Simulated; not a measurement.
# CrZr, r2SCAN: a self-consistent calculation at fixed positions

Program: an electronic-structure code (development build), plane waves with its own PAW datasets. The system is an isolated atom, molecule or cluster in a periodic box.

## Input

Lengths are in Å, energies in eV and positions fractional. Keys for the starting density, mixing and convergence are left out.

```yaml
crystal:
  lattice:
    - [10.907026, 0.0, 0.0]
    - [0.0, 15.595234, 0.0]
    - [0.0, 0.0, 11.252539]
  atoms:
    - { symbol: Cr, position: [0.478408362, 0.651044704, 0.474984698], spin: 6.0 }
    - { symbol: Zr, position: [0.521591638, 0.348955296, 0.525015302], spin: 2.0 }
kpoints:
  mp_grid: { grid: [1, 1, 1], shift: [0.0, 0.0, 0.0] }
magnetization:
  spin_polarized: true
scf:
  occupations: { method: fermi_dirac }
hamiltonian:
  pseudopotentials: { kind: paw }
  xc: r2scan
basis:
  ecutwfc: 500
```

## Result

- Free energy: -7568.6454 eV per cell, -3784.3227 eV per atom (its zero depends on the PAW datasets)
- Energy extrapolated to zero smearing: -7568.6430 eV per cell
- Valence electrons: 26
- k-points at the start of the run: 1
- Spin: collinear
- Total spin moment of the cell: about 10.0 μB

Electrons near each atom are the smooth valence density's integral over a sphere (radii in Å: Cr 1.40, Zr 1.40). The spheres may overlap, only waves up to 11 Å⁻¹ are summed, and the values aren't ionic charges. The spin moments are the program's own, from other spheres that don't overlap.

| Atom | Electrons | Spin moment, μB |
|---|---|---|
| Cr 1 | 12.79 | 5.66 |
| Zr 2 | 9.99 | 3.33 |

Long-wave Fourier components of the smooth valence density, as its integral over the cell times exp(-iG·r), in electrons:

| h k l | d, Å | Re | Im |
|---|---|---|---|
| 0 1 0 | 15.595 | -14.8 | 1.73 |
| 0 0 1 | 11.252 | -24.4 | -0.35 |
| 1 0 0 | 10.907 | -24.4 | -0.30 |
| 0 1 1 | 9.125 | 17.0 | -1.68 |
| 0 1 -1 | 9.125 | 10.8 | -2.11 |
| 1 1 0 | 8.938 | 16.6 | -1.72 |
| 1 -1 0 | 8.938 | 11.3 | 2.10 |
| 1 0 1 | 7.832 | 22.6 | 0.72 |
| 1 0 -1 | 7.832 | 23.6 | -0.05 |
| 0 2 0 | 7.798 | -7.54 | -2.36 |
| 1 1 1 | 6.999 | -18.2 | 1.57 |
| 1 1 -1 | 6.999 | -13.0 | 2.12 |
| 1 -1 1 | 6.999 | -7.45 | -2.43 |
| 1 -1 -1 | 6.999 | -13.8 | -2.06 |

A later search on this cell and these settings reached a state 35 meV per atom lower, so the state above isn't the ground state.
